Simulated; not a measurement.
# GdSn3, a composed functional: a self-consistent calculation at fixed positions

Program: an electronic-structure code (development build), plane waves with its own PAW datasets. The cell is a known structure type with other elements put in, at an estimated volume. It was generated, and needn't be a real material.

## Input

Lengths are in Å, energies in eV and positions fractional. Keys for the starting density, mixing and convergence are left out.

```yaml
crystal:
  lattice:
    - [4.675671, 0.0, 0.0]
    - [0.0, 4.675671, 0.0]
    - [0.0, 0.0, 4.675671]
  atoms:
    - { symbol: Gd, position: [0.0, 0.0, 0.0] }
    - { symbol: Sn, position: [0.0, 0.5, 0.5] }
    - { symbol: Sn, position: [0.5, 0.0, 0.5] }
    - { symbol: Sn, position: [0.5, 0.5, 0.0] }
kpoints:
  mp_grid: { grid: [2, 2, 2], shift: [0, 0, 0] }
magnetization:
  spin_polarized: false
scf:
  occupations: { method: fermi_dirac }
hamiltonian:
  pseudopotentials: { kind: paw }
  xc:
    exchange: pbe
    correlation: pbe
    exx: { coeff: 0.449, omega: 0.21 }
basis:
  ecutwfc: 420
```

## Result

The hybrid ran on the mesh above. Its free energy and density were then corrected to a 4×4×4 mesh, by adding the change that a PBE run showed between the two meshes.

- Free energy: -27422.9328 eV per cell, -6855.7332 eV per atom (its zero depends on the PAW datasets)
- Valence electrons: 60
- Spin: not polarised

Electrons near each atom are the smooth valence density's integral over a sphere (radii in Å: Gd 1.40, Sn 1.40). The spheres may overlap, only waves up to 11 Å⁻¹ are summed, and the values aren't ionic charges.

| Atom | Electrons |
|---|---|
| Gd 1 | 15.97 |
| Sn 2 | 12.19 |
| Sn 3 | 12.22 |
| Sn 4 | 12.19 |

Long-wave Fourier components of the smooth valence density, as its integral over the cell times exp(-iG·r), in electrons:

| h k l | d, Å | Re | Im |
|---|---|---|---|
| 0 0 1 | 4.676 | 3.16 | 0.00 |
| 0 1 0 | 4.676 | 3.13 | 0.00 |
| 1 0 0 | 4.676 | 3.16 | 0.00 |
| 0 1 1 | 3.306 | 2.59 | 0.00 |
| 0 1 -1 | 3.306 | 2.57 | 0.00 |
| 1 0 1 | 3.306 | 2.72 | 0.00 |
| 1 0 -1 | 3.306 | 2.61 | 0.00 |
| 1 1 0 | 3.306 | 2.60 | 0.00 |
| 1 -1 0 | 3.306 | 2.58 | 0.00 |
| 1 1 1 | 2.700 | 31.8 | 0.00 |
| 1 1 -1 | 2.700 | 31.7 | 0.00 |
| 1 -1 1 | 2.700 | 31.8 | 0.00 |
| 1 -1 -1 | 2.700 | 31.7 | 0.00 |
| 0 0 2 | 2.338 | 27.2 | 0.00 |

This state isn't known to be the ground state.
